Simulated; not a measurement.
# CsO3Cl, a composed functional: a self-consistent calculation at fixed positions

Program: an electronic-structure code (development build), plane waves with its own PAW datasets. The cell is a crystal's, with a point defect. It was generated, and needn't be a real material.

## Input

Lengths are in Å, energies in eV and positions fractional. Keys for the starting density, mixing and convergence are left out.

```yaml
crystal:
  lattice:
    - [3.166446, 1.944844, 2.756948]
    - [-3.21384, 1.922647, 2.827239]
    - [-0.04292, -3.853344, 2.782558]
  atoms:
    - { symbol: Cs, position: [0.044052, 0.014028, 0.969893] }
    - { symbol: O, position: [0.474323, 0.4722, 0.458279] }
    - { symbol: O, position: [0.536042, 0.161085, 0.539025] }
    - { symbol: Cl, position: [0.491938, 0.487637, 0.182193] }
    - { symbol: O, position: [0.1417, 0.525419, 0.514629] }
kpoints:
  mp_grid: { grid: [4, 4, 4], shift: [0.5, 0.0, 0.0] }
magnetization:
  spin_polarized: false
scf:
  occupations: { method: fermi_dirac, width: 0.0958 }
  lower_state_search: "off"
hamiltonian:
  pseudopotentials: { kind: paw }
  xc: { exchange: r2scan, correlation: pbe }
basis:
  ecutwfc: 500
```

## Result

- Free energy: -8463.4029 eV per cell, -1692.6806 eV per atom (its zero depends on the PAW datasets)
- Energy extrapolated to zero smearing: -8463.4029 eV per cell
- Valence electrons: 34
- k-points at the start of the run: 32
- Spin: not polarised

Electrons near each atom are the smooth valence density's integral over a sphere (radii in Å: Cs 1.40, O 0.95, Cl 1.28). The spheres may overlap, only waves up to 11 Å⁻¹ are summed, and the values aren't ionic charges.

| Atom | Electrons |
|---|---|
| Cs 1 | 6.71 |
| O 2 | 6.29 |
| O 3 | 5.56 |
| Cl 4 | 7.93 |
| O 5 | 5.50 |

Long-wave Fourier components of the smooth valence density, as the integral over the cell of the density times exp(-iG·r), in electrons:

| h k l | d, Å | Re | Im |
|---|---|---|---|
| 0 0 1 | 4.752 | -7.89 | -3.20 |
| 0 1 0 | 4.682 | -6.97 | -5.52 |
| 1 0 0 | 4.618 | -6.54 | -5.57 |
| 1 1 0 | 3.395 | 7.67 | 9.23 |
| 0 1 1 | 3.380 | 8.93 | 9.00 |
| 1 0 1 | 3.312 | 7.36 | 6.67 |
| 1 0 -1 | 3.311 | 7.41 | -2.19 |
| 0 1 -1 | 3.291 | 7.57 | -2.03 |
| 1 -1 0 | 3.189 | 4.40 | -0.97 |
| 1 1 1 | 2.788 | 2.79 | -13.0 |
| 1 1 -1 | 2.737 | 3.70 | -5.45 |
| 1 -1 -1 | 2.671 | 5.04 | 3.79 |
| 1 -1 1 | 2.626 | 5.78 | -4.35 |
| 0 0 2 | 2.376 | 9.54 | -2.10 |

This state isn't known to be the ground state.
